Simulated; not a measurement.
# GaBaGeH, PBE: a self-consistent calculation at fixed positions

Program: an electronic-structure code (development build), plane waves with its own PAW datasets. The cell is strained, with displaced atoms. It was generated, and needn't be a real material.

## Input

Lengths are in Å, energies in eV and positions fractional. Keys for the starting density, mixing and convergence are left out.

```yaml
crystal:
  lattice:
    - [2.213351, 3.832341, 0.000122]
    - [-2.20893, 3.829788, 0.001099]
    - [-0.001177, 0.000849, 5.325511]
  atoms:
    - { symbol: Ga, position: [0.687375, 0.654283, 0.556213] }
    - { symbol: Ba, position: [0.062795, 0.989907, 0.96607] }
    - { symbol: Ge, position: [0.311798, 0.249873, 0.436981] }
    - { symbol: H, position: [0.629193, 0.66968, 0.885783] }
kpoints:
  mp_grid: { grid: [5, 5, 4], shift: [0.0, 0.5, 0.0] }
magnetization:
  spin_polarized: false
scf:
  occupations: { method: fermi_dirac }
  lower_state_search: "off"
hamiltonian:
  pseudopotentials: { kind: paw }
  xc: pbe
basis:
  ecutwfc: 420
```

## Result

- Free energy: -14044.6869 eV per cell, -3511.1717 eV per atom (its zero depends on the PAW datasets)
- Energy extrapolated to zero smearing: -14044.6845 eV per cell
- Valence electrons: 38
- k-points at the start of the run: 51
- Spin: not polarised

Electrons near each atom are the smooth valence density's integral over a sphere (radii in Å: Ga 1.40, Ba 1.40, Ge 1.40, H 0.66). The spheres may overlap, only waves up to 11 Å⁻¹ are summed, and the values aren't ionic charges.

| Atom | Electrons |
|---|---|
| Ga 1 | 12.12 |
| Ba 2 | 7.40 |
| Ge 3 | 12.95 |
| H 4 | 0.69 |

Long-wave Fourier components of the smooth valence density, as its integral over the cell times exp(-iG·r), in electrons:

| h k l | d, Å | Re | Im |
|---|---|---|---|
| 0 0 1 | 5.325 | -14.7 | 1.23 |
| 1 0 0 | 3.832 | -4.14 | -2.10 |
| 1 1 0 | 3.831 | -11.3 | -6.80 |
| 0 1 0 | 3.828 | -1.26 | -1.61 |
| 1 0 -1 | 3.111 | 16.3 | -1.10 |
| 1 1 1 | 3.110 | 21.2 | 4.53 |
| 1 0 1 | 3.110 | 3.10 | 0.09 |
| 1 1 -1 | 3.110 | 11.5 | -0.26 |
| 0 1 1 | 3.109 | 1.22 | 1.43 |
| 0 1 -1 | 3.108 | 15.1 | 3.96 |
| 0 0 2 | 2.663 | 15.1 | 2.61 |
| 2 1 0 | 2.213 | 14.5 | 3.51 |
| 1 -1 0 | 2.211 | 16.4 | -5.04 |
| 1 2 0 | 2.211 | 12.4 | 7.19 |

This state isn't known to be the ground state.
